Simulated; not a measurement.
# Rh3Th, r2SCAN: a self-consistent calculation at fixed positions

Program: an electronic-structure code (development build), plane waves with its own PAW datasets. The cell matches entry 1522560 of the Crystallography Open Database, at 1.010 times its volume per atom.

## Input

Lengths are in Å, energies in eV and positions fractional. Keys for the starting density, mixing and convergence are left out.

```yaml
crystal:
  lattice:
    - [4.15966056, 0.0, 0.0]
    - [0.0, 4.15966056, 0.0]
    - [0.0, 0.0, 4.15966056]
  atoms:
    - { symbol: Rh, position: [0.0, 0.5, 0.5] }
    - { symbol: Rh, position: [0.5, 0.0, 0.5] }
    - { symbol: Rh, position: [0.5, 0.5, 0.0] }
    - { symbol: Th, position: [0.0, 0.0, 0.0] }
kpoints:
  mp_grid: { grid: [4, 4, 4], shift: [0.5, 0.5, 0.5] }
magnetization:
  spin_polarized: false
scf:
  occupations: { method: fermi_dirac }
  lower_state_search: "off"
hamiltonian:
  pseudopotentials: { kind: paw }
  xc: r2scan
basis:
  ecutwfc: 500
```

## Result

- Free energy: -32493.1437 eV per cell, -8123.2859 eV per atom (its zero depends on the PAW datasets)
- Energy extrapolated to zero smearing: -32493.0389 eV per cell
- Valence electrons: 63
- k-points at the start of the run: 4
- Spin: not polarised

Electrons near each atom are the smooth valence density's integral over a sphere (radii in Å: Rh 1.40, Th 1.40). The spheres may overlap, only waves up to 11 Å⁻¹ are summed, and the values aren't ionic charges.

| Atom | Electrons |
|---|---|
| Rh 1 | 16.29 |
| Rh 2 | 16.29 |
| Rh 3 | 16.29 |
| Th 4 | 8.76 |

Long-wave Fourier components of the smooth valence density, as its integral over the cell times exp(-iG·r), in electrons:

| h k l | d, Å | Re | Im |
|---|---|---|---|
| 0 0 1 | 4.160 | -6.83 | 0.00 |
| 0 1 0 | 4.160 | -6.83 | 0.00 |
| 1 0 0 | 4.160 | -6.83 | 0.00 |
| 0 1 1 | 2.941 | -6.88 | 0.00 |
| 0 1 -1 | 2.941 | -6.88 | 0.00 |
| 1 0 1 | 2.941 | -6.88 | 0.00 |
| 1 0 -1 | 2.941 | -6.88 | 0.00 |
| 1 1 0 | 2.941 | -6.88 | 0.00 |
| 1 -1 0 | 2.941 | -6.88 | 0.00 |
| 1 1 1 | 2.402 | 27.8 | 0.00 |
| 1 1 -1 | 2.402 | 27.8 | 0.00 |
| 1 -1 1 | 2.402 | 27.8 | 0.00 |
| 1 -1 -1 | 2.402 | 27.8 | 0.00 |
| 0 0 2 | 2.080 | 22.4 | 0.00 |

This state isn't known to be the ground state.
